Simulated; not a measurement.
# CaAl2Ge2, a composed functional: a self-consistent calculation at fixed positions

Program: an electronic-structure code (development build), plane waves with its own PAW datasets. The cell is strained, with displaced atoms. It was generated, and needn't be a real material.

## Input

Lengths are in Å, energies in eV and positions fractional. Keys for the starting density, mixing and convergence are left out.

```yaml
crystal:
  lattice:
    - [4.104316, 0.020324, 0.005914]
    - [-2.034557, 3.548192, -0.005083]
    - [0.010163, -0.004218, 7.083557]
  atoms:
    - { symbol: Ca, position: [0.003735, 0.968262, 0.997927] }
    - { symbol: Al, position: [0.366729, 0.631857, 0.639489] }
    - { symbol: Al, position: [0.660663, 0.289481, 0.42746] }
    - { symbol: Ge, position: [0.34342, 0.687912, 0.26506] }
    - { symbol: Ge, position: [0.618365, 0.308961, 0.773845] }
kpoints:
  mp_grid: { grid: [5, 5, 3], shift: [0.5, 0.0, 0.5] }
magnetization:
  spin_polarized: false
scf:
  occupations: { method: fermi_dirac, width: 0.0346 }
  lower_state_search: "off"
hamiltonian:
  pseudopotentials: { kind: paw }
  xc: { exchange: { rpbe: 0.33, slater: 0.67 }, correlation: pbesol }
basis:
  ecutwfc: 420
```

## Result

- Free energy: -11261.1103 eV per cell, -2252.2221 eV per atom (its zero depends on the PAW datasets)
- Energy extrapolated to zero smearing: -11261.1087 eV per cell
- Valence electrons: 44
- k-points at the start of the run: 38
- Spin: not polarised

Electrons near each atom are the smooth valence density's integral over a sphere (radii in Å: Ca 1.40, Al 1.40, Ge 1.40). The spheres may overlap, only waves up to 11 Å⁻¹ are summed, and the values aren't ionic charges.

| Atom | Electrons |
|---|---|
| Ca 1 | 8.56 |
| Al 2 | 2.26 |
| Al 3 | 2.16 |
| Ge 4 | 13.06 |
| Ge 5 | 13.33 |

Long-wave Fourier components of the smooth valence density, as its integral over the cell times exp(-iG·r), in electrons:

| h k l | d, Å | Re | Im |
|---|---|---|---|
| 0 0 1 | 7.083 | 5.99 | 0.74 |
| 1 0 0 | 3.571 | -8.45 | -1.70 |
| 0 1 0 | 3.558 | -2.45 | 0.97 |
| 0 0 2 | 3.542 | -13.9 | 5.19 |
| 1 -1 0 | 3.540 | -4.26 | -2.33 |
| 1 0 1 | 3.191 | -8.60 | -0.41 |
| 1 0 -1 | 3.186 | 20.3 | 3.41 |
| 0 1 -1 | 3.181 | -12.0 | -0.88 |
| 0 1 1 | 3.178 | 23.8 | -0.88 |
| 1 -1 1 | 3.171 | 23.0 | -1.25 |
| 1 -1 -1 | 3.163 | -10.8 | -5.65 |
| 1 0 2 | 2.517 | 15.0 | -1.15 |
| 1 0 -2 | 2.512 | 16.0 | 4.01 |
| 0 1 -2 | 2.512 | 9.84 | 2.03 |

This state isn't known to be the ground state.
